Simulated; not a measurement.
# Cs2Au2Al8, RPBE: a self-consistent calculation at fixed positions

Program: an electronic-structure code (development build), plane waves with its own PAW datasets. The cell is a slab in vacuum. It was generated, and needn't be a real material.

## Input

Lengths are in Å, energies in eV and positions fractional. Keys for the starting density, mixing and convergence are left out.

```yaml
crystal:
  lattice:
    - [5.195122, 0.0, 0.0]
    - [-2.416765, 6.464077, 0.0]
    - [0.0, 0.0, 24.20385831]
  atoms:
    - { symbol: Cs, position: [0.301454, 0.56479, 0.39041789] }
    - { symbol: Cs, position: [0.339405, 0.07003, 0.5584008] }
    - { symbol: Au, position: [0.850784, 0.597802, 0.64881632] }
    - { symbol: Au, position: [0.353518, 0.589299, 0.64260847] }
    - { symbol: Al, position: [0.706624, 0.759107, 0.58217086] }
    - { symbol: Al, position: [0.942238, 0.867107, 0.3691701] }
    - { symbol: Al, position: [0.634859, 0.249888, 0.35118368] }
    - { symbol: Al, position: [0.979437, 0.369457, 0.59732671] }
    - { symbol: Al, position: [0.9671, 0.060851, 0.4320264] }
    - { symbol: Al, position: [0.675721, 0.565987, 0.521605] }
    - { symbol: Al, position: [0.630988, 0.113658, 0.42336779] }
    - { symbol: Al, position: [0.014303, 0.516981, 0.52642676] }
kpoints:
  mp_grid: { grid: [4, 3, 1], shift: [0.5, 0.5, 0.0] }
magnetization:
  spin_polarized: false
scf:
  occupations: { method: methfessel_paxton, width: 0.0243 }
  lower_state_search: "off"
hamiltonian:
  pseudopotentials: { kind: paw }
  xc: rpbe
efield:
  axis: 3
  dipole_correction: true
basis:
  ecutwfc: 420
```

## Result

- Free energy: -41988.8468 eV per cell, -3499.0706 eV per atom (its zero depends on the PAW datasets)
- Energy extrapolated to zero smearing: -41988.8465 eV per cell
- Valence electrons: 80
- k-points at the start of the run: 6
- Spin: not polarised

Electrons near each atom are the smooth valence density's integral over a sphere (radii in Å: Cs 1.40, Au 1.40, Al 1.40). The spheres may overlap, only waves up to 11 Å⁻¹ are summed, and the values aren't ionic charges.

| Atom | Electrons |
|---|---|
| Cs 1 | 6.74 |
| Cs 2 | 6.75 |
| Au 3 | 18.16 |
| Au 4 | 18.12 |
| Al 5 | 2.88 |
| Al 6 | 2.07 |
| Al 7 | 2.05 |
| Al 8 | 2.82 |
| Al 9 | 2.59 |
| Al 10 | 2.66 |
| Al 11 | 2.61 |
| Al 12 | 2.64 |

Long-wave Fourier components of the smooth valence density, as its integral over the cell times exp(-iG·r), in electrons:

| h k l | d, Å | Re | Im |
|---|---|---|---|
| 0 0 1 | 24.204 | -57.7 | 24.4 |
| 0 0 2 | 12.102 | 8.20 | -29.8 |
| 0 0 3 | 8.068 | 32.0 | 13.4 |
| 0 1 0 | 6.464 | -28.8 | 17.5 |
| 0 1 1 | 6.245 | 3.19 | -30.3 |
| 0 1 -1 | 6.245 | 31.0 | 9.81 |
| 0 0 4 | 6.051 | -38.1 | 9.65 |
| 0 1 2 | 5.702 | 24.1 | 17.5 |
| 0 1 -2 | 5.702 | -7.90 | -28.5 |
| 0 1 3 | 5.045 | -31.1 | 10.1 |
| 0 1 -3 | 5.045 | -21.3 | 23.8 |
| 1 0 0 | 4.866 | -1.91 | -3.33 |
| 0 0 5 | 4.841 | 15.0 | -19.8 |
| 1 -1 0 | 4.773 | -0.18 | -0.31 |

This state isn't known to be the ground state.
